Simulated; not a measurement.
# Ho3Ag3Ge3, a composed functional +U: a self-consistent calculation at fixed positions

Program: an electronic-structure code (development build), plane waves with its own PAW datasets. The cell matches entry 1509368 of the Crystallography Open Database, at 1.015 times its volume per atom.

## Input

Lengths are in Å, energies in eV and positions fractional. Keys for the starting density, mixing and convergence are left out.

```yaml
crystal:
  lattice:
    - [7.121137, 0.0, 0.0]
    - [-3.560568, 6.167086, 0.0]
    - [0.0, 0.0, 4.20704]
  atoms:
    - { symbol: Ho, position: [0.5828, 0.0, 0.0] }
    - { symbol: Ho, position: [0.4172, 0.4172, 0.0] }
    - { symbol: Ho, position: [0.0, 0.5828, 0.0] }
    - { symbol: Ag, position: [0.3333, 0.6667, 0.5] }
    - { symbol: Ag, position: [0.6667, 0.3333, 0.5] }
    - { symbol: Ag, position: [0.0, 0.0, 0.0] }
    - { symbol: Ge, position: [0.2459, 0.0, 0.5] }
    - { symbol: Ge, position: [0.7541, 0.7541, 0.5] }
    - { symbol: Ge, position: [0.0, 0.2459, 0.5] }
kpoints:
  mp_grid: { grid: [3, 3, 4], shift: [0.0, 0.0, 0.5] }
magnetization:
  spin_polarized: false
scf:
  occupations: { method: fermi_dirac, width: 0.0625 }
hamiltonian:
  pseudopotentials: { kind: paw }
  xc: { exchange: { slater: 0.54, pbe: 0.46 }, correlation: pbe }
  hubbard:
    projectors: all-electron-ortho-atomic
    sites: [{ species: Ho, l: f, u_eff: 6.71 }]
basis:
  ecutwfc: 420
```

## Result

- Free energy: -68634.5479 eV per cell, -7626.0609 eV per atom (its zero depends on the PAW datasets)
- Energy extrapolated to zero smearing: -68634.4512 eV per cell
- Valence electrons: 162
- k-points at the start of the run: 18 (the crystal's symmetry wasn't imposed)
- Spin: not polarised

Electrons near each atom are the smooth valence density's integral over a sphere (radii in Å: Ho 1.40, Ag 1.40, Ge 1.40). The spheres may overlap, only waves up to 11 Å⁻¹ are summed, and the values aren't ionic charges.

| Atom | Electrons |
|---|---|
| Ho 1 | 18.89 |
| Ho 2 | 18.89 |
| Ho 3 | 18.89 |
| Ag 4 | 18.26 |
| Ag 5 | 18.26 |
| Ag 6 | 18.23 |
| Ge 7 | 12.89 |
| Ge 8 | 12.89 |
| Ge 9 | 12.89 |

Eigenvalues of the Hubbard occupation matrices (for one spin):

- Ho 1 4f: 0.01 0.23 1.00 1.00 1.00 1.00 1.00
- Ho 2 4f: 0.01 0.23 1.00 1.00 1.00 1.00 1.00
- Ho 3 4f: 0.01 0.23 1.00 1.00 1.00 1.00 1.00

Long-wave Fourier components of the smooth valence density, as its integral over the cell times exp(-iG·r), in electrons:

| h k l | d, Å | Re | Im |
|---|---|---|---|
| 0 1 0 | 6.167 | -0.34 | 0.00 |
| 1 0 0 | 6.167 | -0.34 | 0.00 |
| 1 -1 0 | 6.167 | -0.36 | 0.00 |
| 0 0 1 | 4.207 | -0.36 | 0.00 |
| 1 1 0 | 3.561 | 13.7 | 7.22 |
| 1 -2 0 | 3.561 | 13.7 | 7.22 |
| 2 -1 0 | 3.561 | 13.7 | -7.22 |
| 0 1 1 | 3.475 | 5.87 | 0.00 |
| 0 1 -1 | 3.475 | 5.87 | 0.00 |
| 1 0 1 | 3.475 | 5.87 | 0.00 |
| 1 0 -1 | 3.475 | 5.87 | 0.00 |
| 1 -1 1 | 3.475 | 5.89 | 0.00 |
| 1 -1 -1 | 3.475 | 5.89 | 0.00 |
| 0 2 0 | 3.083 | 17.7 | 0.00 |

This state isn't known to be the ground state.
